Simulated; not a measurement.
# NiO2H, HSE06: a self-consistent calculation at fixed positions

Program: an electronic-structure code (development build), plane waves with its own PAW datasets. The cell is a known structure type with other elements put in, at an estimated volume. It was generated, and needn't be a real material.

## Input

Lengths are in Å, energies in eV and positions fractional. Keys for the starting density, mixing and convergence are left out.

```yaml
crystal:
  lattice:
    - [2.88639786, 0.0, 0.0]
    - [-1.44319893, 2.4996971, 0.0]
    - [-1.44319893, 0.83323237, 4.50186055]
  atoms:
    - { symbol: Ni, position: [0.0, 0.0, 0.0] }
    - { symbol: O, position: [0.4051, 0.5949, 0.2153] }
    - { symbol: O, position: [0.5949, 0.4051, 0.7847] }
    - { symbol: H, position: [0.5, 0.5, 0.5] }
kpoints:
  mp_grid: { grid: [5, 5, 2], shift: [0, 0, 0] }
magnetization:
  spin_polarized: false
scf:
  occupations: { method: fermi_dirac }
hamiltonian:
  pseudopotentials: { kind: paw }
  xc: hse06
basis:
  ecutwfc: 420
```

## Result

The hybrid ran on the mesh above. Its free energy and density were then corrected to a 7×7×4 mesh, by adding the change that a PBE run showed between the two meshes.

- Free energy: -6985.7586 eV per cell, -1746.4397 eV per atom (its zero depends on the PAW datasets)
- Valence electrons: 31
- k-points at the start of the run: 18
- Spin: not polarised

Electrons near each atom are the smooth valence density's integral over a sphere (radii in Å: Ni 1.38, O 0.95, H 0.66). The spheres may overlap, only waves up to 11 Å⁻¹ are summed, and the values aren't ionic charges.

| Atom | Electrons |
|---|---|
| Ni 1 | 18.59 |
| O 2 | 5.74 |
| O 3 | 5.74 |
| H 4 | 0.69 |

Long-wave Fourier components of the smooth valence density, as its integral over the cell times exp(-iG·r), in electrons:

| h k l | d, Å | Re | Im |
|---|---|---|---|
| 0 0 1 | 4.502 | 17.1 | 0.00 |
| 0 1 0 | 2.458 | 5.36 | 0.00 |
| 1 0 0 | 2.458 | 5.36 | 0.00 |
| 1 -1 -1 | 2.458 | 5.38 | 0.00 |
| 1 -1 0 | 2.344 | 14.9 | 0.00 |
| 0 1 1 | 2.344 | 14.8 | 0.00 |
| 1 0 -1 | 2.344 | 14.8 | 0.00 |
| 0 0 2 | 2.251 | 5.44 | 0.00 |
| 0 1 -1 | 2.009 | 6.41 | 0.00 |
| 1 0 1 | 2.009 | 6.41 | 0.00 |
| 1 -1 -2 | 2.009 | 6.36 | 0.00 |
| 0 1 2 | 1.835 | 14.6 | 0.00 |
| 1 0 -2 | 1.835 | 14.6 | 0.00 |
| 1 -1 1 | 1.835 | 14.7 | 0.00 |

A later search on this cell and these settings reached a state 30 meV per atom lower, so the state above isn't the ground state.
